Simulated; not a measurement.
# Cr4Ta2C4, r2SCAN +U: a self-consistent calculation at fixed positions

Program: an electronic-structure code (development build), plane waves with its own PAW datasets. The cell is a known structure type with other elements put in, at an estimated volume. It was generated, and needn't be a real material.

## Input

Lengths are in Å, energies in eV and positions fractional. Keys for the starting density, mixing and convergence are left out.

```yaml
crystal:
  lattice:
    - [2.881003, 0.0, 0.0]
    - [1.440502, -4.685921, 0.0]
    - [0.0, 0.0, -7.065221]
  atoms:
    - { symbol: Cr, position: [0.142, 0.716, 0.931] }
    - { symbol: Cr, position: [0.858, 0.284, 0.431] }
    - { symbol: Cr, position: [0.858, 0.284, 0.069] }
    - { symbol: Cr, position: [0.142, 0.716, 0.569] }
    - { symbol: Ta, position: [0.406, 0.188, 0.75] }
    - { symbol: Ta, position: [0.594, 0.812, 0.25] }
    - { symbol: C, position: [0.755, 0.49, 0.75] }
    - { symbol: C, position: [0.245, 0.51, 0.25] }
    - { symbol: C, position: [0.5, 0.0, 0.0] }
    - { symbol: C, position: [0.5, 0.0, 0.5] }
kpoints:
  mp_grid: { grid: [6, 4, 3], shift: [0.0, 0.0, 0.5] }
magnetization:
  spin_polarized: false
scf:
  occupations: { method: cold, width: 0.019 }
  lower_state_search: "off"
hamiltonian:
  pseudopotentials: { kind: paw }
  xc: r2scan
  hubbard:
    projectors: all-electron-ortho-atomic
    sites: [{ species: Cr, l: d, u_eff: 3.29 }]
basis:
  ecutwfc: 500
```

## Result

- Free energy: -34408.7421 eV per cell, -3440.8742 eV per atom (its zero depends on the PAW datasets)
- Energy extrapolated to zero smearing: -34408.7420 eV per cell
- Valence electrons: 98
- k-points at the start of the run: 28
- Spin: not polarised

Electrons near each atom are the smooth valence density's integral over a sphere (radii in Å: Cr 1.40, Ta 1.40, C 1.06). The spheres may overlap, only waves up to 11 Å⁻¹ are summed, and the values aren't ionic charges.

| Atom | Electrons |
|---|---|
| Cr 1 | 14.21 |
| Cr 2 | 14.21 |
| Cr 3 | 14.21 |
| Cr 4 | 14.21 |
| Ta 5 | 12.42 |
| Ta 6 | 12.42 |
| C 7 | 4.11 |
| C 8 | 4.11 |
| C 9 | 4.44 |
| C 10 | 4.44 |

Eigenvalues of the Hubbard occupation matrices (for one spin):

- Cr 1 3d: 0.35 0.38 0.45 0.63 0.75
- Cr 2 3d: 0.35 0.38 0.45 0.63 0.75
- Cr 3 3d: 0.35 0.38 0.45 0.63 0.75
- Cr 4 3d: 0.35 0.38 0.45 0.63 0.75

Long-wave Fourier components of the smooth valence density, as its integral over the cell times exp(-iG·r), in electrons:

| h k l | d, Å | Re | Im |
|---|---|---|---|
| 0 1 0 | 4.686 | -2.46 | 0.00 |
| 0 1 1 | 3.905 | -1.69 | 0.00 |
| 0 1 -1 | 3.905 | 1.69 | 0.00 |
| 0 0 2 | 3.533 | 11.1 | 0.00 |
| 0 1 2 | 2.821 | -0.74 | 0.00 |
| 0 1 -2 | 2.821 | -0.74 | 0.00 |
| 1 0 0 | 2.754 | 8.06 | 0.00 |
| 1 1 0 | 2.754 | 8.06 | 0.00 |
| 1 0 1 | 2.566 | 13.1 | 0.00 |
| 1 0 -1 | 2.566 | -13.1 | 0.00 |
| 1 1 1 | 2.566 | -13.1 | 0.00 |
| 1 1 -1 | 2.566 | 13.1 | 0.00 |
| 0 2 0 | 2.343 | -28.1 | 0.00 |
| 0 2 1 | 2.224 | 10.5 | 0.00 |

This state isn't known to be the ground state.
